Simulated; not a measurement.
# ScFAg2, a composed functional: a self-consistent calculation at fixed positions

Program: an electronic-structure code (development build), plane waves with its own PAW datasets. The cell is a known structure type with other elements put in, at an estimated volume, with no exact symmetry. It was generated, and needn't be a real material.

## Input

Lengths are in Å, energies in eV and positions fractional. Keys for the starting density, mixing and convergence are left out.

```yaml
crystal:
  lattice:
    - [0.02365463, 3.12986459, 3.16438971]
    - [3.04666134, 0.03519614, 3.15284721]
    - [3.04367307, 3.11533481, 0.0381844]
  atoms:
    - { symbol: Sc, position: [0.502472, 0.451345, 0.529846] }
    - { symbol: F, position: [0.941991, 0.916219, 0.081181] }
    - { symbol: Ag, position: [0.315673, 0.19473, 0.231366] }
    - { symbol: Ag, position: [0.823743, 0.716882, 0.733279] }
kpoints:
  mp_grid: { grid: [5, 5, 5], shift: [0.0, 0.0, 0.0] }
magnetization:
  spin_polarized: false
scf:
  occupations: { method: fermi_dirac, width: 0.0156 }
  lower_state_search: "off"
hamiltonian:
  pseudopotentials: { kind: paw }
  xc: { exchange: b88, correlation: pbe }
basis:
  ecutwfc: 420
```

## Result

- Free energy: -18165.8294 eV per cell, -4541.4574 eV per atom (its zero depends on the PAW datasets)
- Energy extrapolated to zero smearing: -18165.8287 eV per cell
- Valence electrons: 56
- k-points at the start of the run: 63
- Spin: not polarised

Electrons near each atom are the smooth valence density's integral over a sphere (radii in Å: Sc 1.40, F 0.96, Ag 1.40). The spheres may overlap, only waves up to 11 Å⁻¹ are summed, and the values aren't ionic charges.

| Atom | Electrons |
|---|---|
| Sc 1 | 9.86 |
| F 2 | 6.66 |
| Ag 3 | 18.29 |
| Ag 4 | 18.28 |

Long-wave Fourier components of the smooth valence density, as its integral over the cell times exp(-iG·r), in electrons:

| h k l | d, Å | Re | Im |
|---|---|---|---|
| 1 1 1 | 3.607 | -4.60 | 1.57 |
| 1 0 0 | 3.570 | -1.02 | 1.87 |
| 0 1 0 | 3.553 | 0.10 | 1.31 |
| 0 0 1 | 3.549 | -1.73 | -1.49 |
| 1 1 0 | 3.139 | -15.8 | 10.2 |
| 1 0 1 | 3.105 | -12.6 | 6.16 |
| 0 1 1 | 3.033 | -11.6 | -8.74 |
| 2 1 1 | 2.225 | 24.7 | -5.45 |
| 1 2 1 | 2.191 | 24.9 | 9.46 |
| 0 1 -1 | 2.190 | 24.7 | 9.03 |
| 1 1 2 | 2.177 | 27.4 | 0.20 |
| 1 0 -1 | 2.172 | 23.1 | -5.58 |
| 1 -1 0 | 2.163 | 22.5 | -14.2 |
| 2 2 1 | 1.899 | 0.60 | 1.44 |

This state isn't known to be the ground state.
